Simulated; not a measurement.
# Bi2Rh2Na2, PBE: a self-consistent calculation at fixed positions

Program: an electronic-structure code (development build), plane waves with its own PAW datasets. The cell is a known structure type with other elements put in, at an estimated volume. It was generated, and needn't be a real material.

## Input

Lengths are in Å, energies in eV and positions fractional. Keys for the starting density, mixing and convergence are left out.

```yaml
crystal:
  lattice:
    - [2.227416, 3.857998, 0.0]
    - [-2.227416, 3.857998, 0.0]
    - [0.0, 0.0, 8.425523]
  atoms:
    - { symbol: Bi, position: [0.3333, 0.3334, 0.75] }
    - { symbol: Bi, position: [0.6666, 0.6667, 0.25] }
    - { symbol: Rh, position: [0.0, 0.0, 0.0], spin: 1, spin_axis: [0.16815, -0.05732, 0.98409] }
    - { symbol: Rh, position: [0.0, 0.0, 0.5], spin: 1, spin_axis: [0.92253, 0.26814, -0.27756] }
    - { symbol: Na, position: [0.3333, 0.3334, 0.25] }
    - { symbol: Na, position: [0.6666, 0.6667, 0.75] }
kpoints:
  mp_grid: { grid: [5, 5, 2], shift: [0.0, 0.0, 0.5] }
magnetization:
  noncollinear: true
  spin_orbit: false
scf:
  occupations: { method: fermi_dirac }
hamiltonian:
  pseudopotentials: { kind: paw }
  xc: pbe
basis:
  ecutwfc: 420
```

## Result

- Free energy: -40566.4866 eV per cell, -6761.0811 eV per atom (its zero depends on the PAW datasets)
- Energy extrapolated to zero smearing: -40566.4047 eV per cell
- Valence electrons: 82
- k-points at the start of the run: 9
- Spin: spinor wavefunctions, with every site's spin moment under 0.01 μB

Electrons near each atom are the smooth valence density's integral over a sphere (radii in Å: Bi 1.40, Rh 1.40, Na 1.40). The spheres may overlap, only waves up to 11 Å⁻¹ are summed, and the values aren't ionic charges.

| Atom | Electrons |
|---|---|
| Bi 1 | 12.84 |
| Bi 2 | 12.84 |
| Rh 3 | 15.80 |
| Rh 4 | 15.80 |
| Na 5 | 8.68 |
| Na 6 | 8.68 |

Long-wave Fourier components of the smooth valence density, as its integral over the cell times exp(-iG·r), in electrons:

| h k l | d, Å | Re | Im |
|---|---|---|---|
| 0 0 2 | 4.213 | -9.23 | 0.00 |
| 1 1 0 | 3.858 | 8.34 | 0.00 |
| 0 1 0 | 3.858 | 8.34 | 0.01 |
| 1 0 0 | 3.858 | 8.34 | -0.01 |
| 1 1 1 | 3.508 | -3.67 | 0.00 |
| 1 1 -1 | 3.508 | 3.67 | 0.00 |
| 0 1 1 | 3.508 | 3.67 | 0.00 |
| 0 1 -1 | 3.508 | -3.67 | 0.00 |
| 1 0 1 | 3.508 | 3.67 | 0.00 |
| 1 0 -1 | 3.508 | -3.67 | 0.00 |
| 1 1 2 | 2.845 | 34.2 | 0.00 |
| 1 1 -2 | 2.845 | 34.2 | 0.00 |
| 0 1 2 | 2.845 | 34.3 | 0.00 |
| 0 1 -2 | 2.845 | 34.3 | 0.00 |

This state isn't known to be the ground state.
